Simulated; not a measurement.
# Zn2CaSb2, PBE: a self-consistent calculation at fixed positions

Program: an electronic-structure code (development build), plane waves with its own PAW datasets. The cell is strained, with displaced atoms. It was generated, and needn't be a real material.

## Input

Lengths are in Å, energies in eV and positions fractional. Keys for the starting density, mixing and convergence are left out.

```yaml
crystal:
  lattice:
    - [4.356503, 0.165437, -0.003036]
    - [-2.034979, 3.840421, 0.005086]
    - [-0.005102, 0.006924, 7.498811]
  atoms:
    - { symbol: Zn, position: [0.34461, 0.656116, 0.629903] }
    - { symbol: Zn, position: [0.681312, 0.343611, 0.378331] }
    - { symbol: Ca, position: [0.999417, 0.019946, 0.006309] }
    - { symbol: Sb, position: [0.350527, 0.682858, 0.249547] }
    - { symbol: Sb, position: [0.64998, 0.343393, 0.750639] }
kpoints:
  mp_grid: { grid: [5, 5, 3], shift: [0.0, 0.5, 0.0] }
magnetization:
  spin_polarized: false
scf:
  occupations: { method: fermi_dirac }
  lower_state_search: "off"
hamiltonian:
  pseudopotentials: { kind: paw }
  xc: pbe
basis:
  ecutwfc: 420
```

## Result

- Free energy: -21425.8922 eV per cell, -4285.1784 eV per atom (its zero depends on the PAW datasets)
- Energy extrapolated to zero smearing: -21425.8897 eV per cell
- Valence electrons: 64
- k-points at the start of the run: 38
- Spin: not polarised

Electrons near each atom are the smooth valence density's integral over a sphere (radii in Å: Zn 1.40, Ca 1.40, Sb 1.40). The spheres may overlap, only waves up to 11 Å⁻¹ are summed, and the values aren't ionic charges.

| Atom | Electrons |
|---|---|
| Zn 1 | 11.20 |
| Zn 2 | 11.14 |
| Ca 3 | 8.45 |
| Sb 4 | 13.25 |
| Sb 5 | 13.27 |

Long-wave Fourier components of the smooth valence density, as its integral over the cell times exp(-iG·r), in electrons:

| h k l | d, Å | Re | Im |
|---|---|---|---|
| 0 0 1 | 7.499 | -6.84 | 0.06 |
| 1 0 0 | 3.927 | -15.3 | 0.80 |
| 0 1 0 | 3.915 | -14.3 | 0.01 |
| 0 0 2 | 3.749 | -14.7 | -0.49 |
| 1 -1 0 | 3.686 | -10.7 | 0.80 |
| 1 0 -1 | 3.479 | 17.3 | 0.52 |
| 1 0 1 | 3.478 | 7.40 | -2.07 |
| 0 1 1 | 3.473 | 19.9 | -2.37 |
| 0 1 -1 | 3.468 | 6.49 | 1.38 |
| 1 -1 -1 | 3.311 | 5.29 | -1.35 |
| 1 -1 1 | 3.305 | 17.7 | 2.54 |
| 1 0 -2 | 2.712 | 28.7 | 0.00 |
| 1 0 2 | 2.711 | 0.99 | 1.42 |
| 0 1 2 | 2.710 | 26.2 | -2.37 |

This state isn't known to be the ground state.
